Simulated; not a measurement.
# Al2N2CoCl2, r2SCAN: a self-consistent calculation at fixed positions

Program: an electronic-structure code (development build), plane waves with its own PAW datasets. The cell is a stack of two films. It was generated, and needn't be a real material.

## Input

Lengths are in Å, energies in eV and positions fractional. Keys for the starting density, mixing and convergence are left out.

```yaml
crystal:
  lattice:
    - [3.489084, -0.006318, -0.004986]
    - [-1.739069, -2.979492, 0.008823]
    - [-0.017303, -0.025363, 12.080286]
  atoms:
    - { symbol: Al, position: [0.842979, 0.524416, 0.110926] }
    - { symbol: Al, position: [0.489808, 0.846296, 0.294837] }
    - { symbol: "N", position: [0.828786, 0.501133, 0.24606] }
    - { symbol: "N", position: [0.502257, 0.854022, 0.068789] }
    - { symbol: Co, position: [0.294833, 0.186555, 0.692121], spin: 3.0 }
    - { symbol: Cl, position: [0.979312, 0.522888, 0.539734] }
    - { symbol: Cl, position: [0.639536, 0.859519, 0.831853] }
kpoints:
  mp_grid: { grid: [6, 6, 2], shift: [0.0, 0.5, 0.5] }
magnetization:
  spin_polarized: true
scf:
  occupations: { method: fermi_dirac }
hamiltonian:
  pseudopotentials: { kind: paw }
  xc: r2scan
basis:
  ecutwfc: 500
```

## Result

- Free energy: -9152.1704 eV per cell, -1307.4529 eV per atom (its zero depends on the PAW datasets)
- Energy extrapolated to zero smearing: -9152.1244 eV per cell
- Valence electrons: 47
- k-points at the start of the run: 36
- Spin: collinear
- Total spin moment of the cell: about 3.0 μB

Electrons near each atom are the smooth valence density's integral over a sphere (radii in Å: Al 1.40, N 1.02, Co 1.39, Cl 1.28). The spheres may overlap, only waves up to 11 Å⁻¹ are summed, and the values aren't ionic charges. The spin moments are the program's own, from other spheres that don't overlap.

| Atom | Electrons | Spin moment, μB |
|---|---|---|
| Al 1 | 3.31 | 0.00 |
| Al 2 | 2.01 | -0.02 |
| N 3 | 5.05 | 0.02 |
| N 4 | 4.74 | 0.29 |
| Co 5 | 15.72 | 2.48 |
| Cl 6 | 6.17 | 0.06 |
| Cl 7 | 6.16 | 0.12 |

Long-wave Fourier components of the smooth valence density, as its integral over the cell times exp(-iG·r), in electrons:

| h k l | d, Å | Re | Im |
|---|---|---|---|
| 0 0 1 | 12.080 | -3.12 | 11.8 |
| 0 0 2 | 6.040 | -12.2 | -12.8 |
| 0 0 3 | 4.027 | 4.94 | -3.38 |
| 0 0 4 | 3.020 | 4.61 | 2.60 |
| 1 0 0 | 3.017 | -4.14 | -5.30 |
| 1 -1 0 | 3.007 | 2.78 | -5.82 |
| 0 1 0 | 2.983 | 1.91 | -5.15 |
| 1 0 -1 | 2.927 | -17.9 | 9.66 |
| 1 0 1 | 2.926 | 6.08 | 1.07 |
| 1 -1 -1 | 2.921 | -4.54 | -4.17 |
| 1 -1 1 | 2.915 | 0.73 | 18.8 |
| 0 1 1 | 2.898 | 13.7 | 15.4 |
| 0 1 -1 | 2.893 | -5.63 | -0.97 |
| 1 0 -2 | 2.699 | 11.5 | 3.42 |

This state isn't known to be the ground state.
